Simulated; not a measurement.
# La2Fe2As2O2, PBE: a self-consistent calculation at fixed positions

Program: an electronic-structure code (development build), plane waves with its own PAW datasets. The cell matches entry 4107570 of the Crystallography Open Database, at 1.039 times its volume per atom.

## Input

Lengths are in Å, energies in eV and positions fractional. Keys for the starting density, mixing and convergence are left out.

```yaml
crystal:
  lattice:
    - [4.087503, 0.0, 0.0]
    - [0.0, 4.087503, 0.0]
    - [0.0, 0.0, 8.853912]
  atoms:
    - { symbol: La, position: [0.25, 0.25, 0.14154] }
    - { symbol: La, position: [0.75, 0.75, 0.85846] }
    - { symbol: Fe, position: [0.75, 0.25, 0.5] }
    - { symbol: Fe, position: [0.25, 0.75, 0.5] }
    - { symbol: As, position: [0.25, 0.25, 0.6512] }
    - { symbol: As, position: [0.75, 0.75, 0.3488] }
    - { symbol: O, position: [0.75, 0.25, 0.0] }
    - { symbol: O, position: [0.25, 0.75, 0.0] }
kpoints:
  mp_grid: { grid: [5, 5, 2], shift: [0.5, 0.5, 0.0] }
magnetization:
  spin_polarized: false
scf:
  occupations: { method: fermi_dirac }
  lower_state_search: "off"
hamiltonian:
  pseudopotentials: { kind: paw }
  xc: pbe
basis:
  ecutwfc: 420
```

## Result

- Free energy: -32317.4515 eV per cell, -4039.6814 eV per atom (its zero depends on the PAW datasets)
- Energy extrapolated to zero smearing: -32317.3732 eV per cell
- Valence electrons: 96
- k-points at the start of the run: 12
- Spin: not polarised

Electrons near each atom are the smooth valence density's integral over a sphere (radii in Å: La 1.40, Fe 1.40, As 1.40, O 0.95). The spheres may overlap, only waves up to 11 Å⁻¹ are summed, and the values aren't ionic charges.

| Atom | Electrons |
|---|---|
| La 1 | 8.25 |
| La 2 | 8.25 |
| Fe 3 | 15.68 |
| Fe 4 | 15.68 |
| As 5 | 14.24 |
| As 6 | 14.24 |
| O 7 | 5.70 |
| O 8 | 5.70 |

Long-wave Fourier components of the smooth valence density, as its integral over the cell times exp(-iG·r), in electrons:

| h k l | d, Å | Re | Im |
|---|---|---|---|
| 0 0 1 | 8.854 | -23.4 | 0.00 |
| 0 0 2 | 4.427 | 27.3 | 0.00 |
| 0 1 1 | 3.711 | 10.0 | 0.00 |
| 0 1 -1 | 3.711 | -10.0 | 0.00 |
| 1 0 1 | 3.711 | 10.0 | 0.00 |
| 1 0 -1 | 3.711 | -10.0 | 0.00 |
| 0 1 2 | 3.003 | -26.9 | 0.00 |
| 0 1 -2 | 3.003 | 26.9 | 0.00 |
| 1 0 2 | 3.003 | -26.9 | 0.00 |
| 1 0 -2 | 3.003 | 26.9 | 0.00 |
| 0 0 3 | 2.951 | -1.47 | 0.00 |
| 1 1 0 | 2.890 | 4.08 | 0.00 |
| 1 -1 0 | 2.890 | -4.08 | 0.00 |
| 1 1 1 | 2.748 | -6.47 | 0.00 |

This state isn't known to be the ground state.
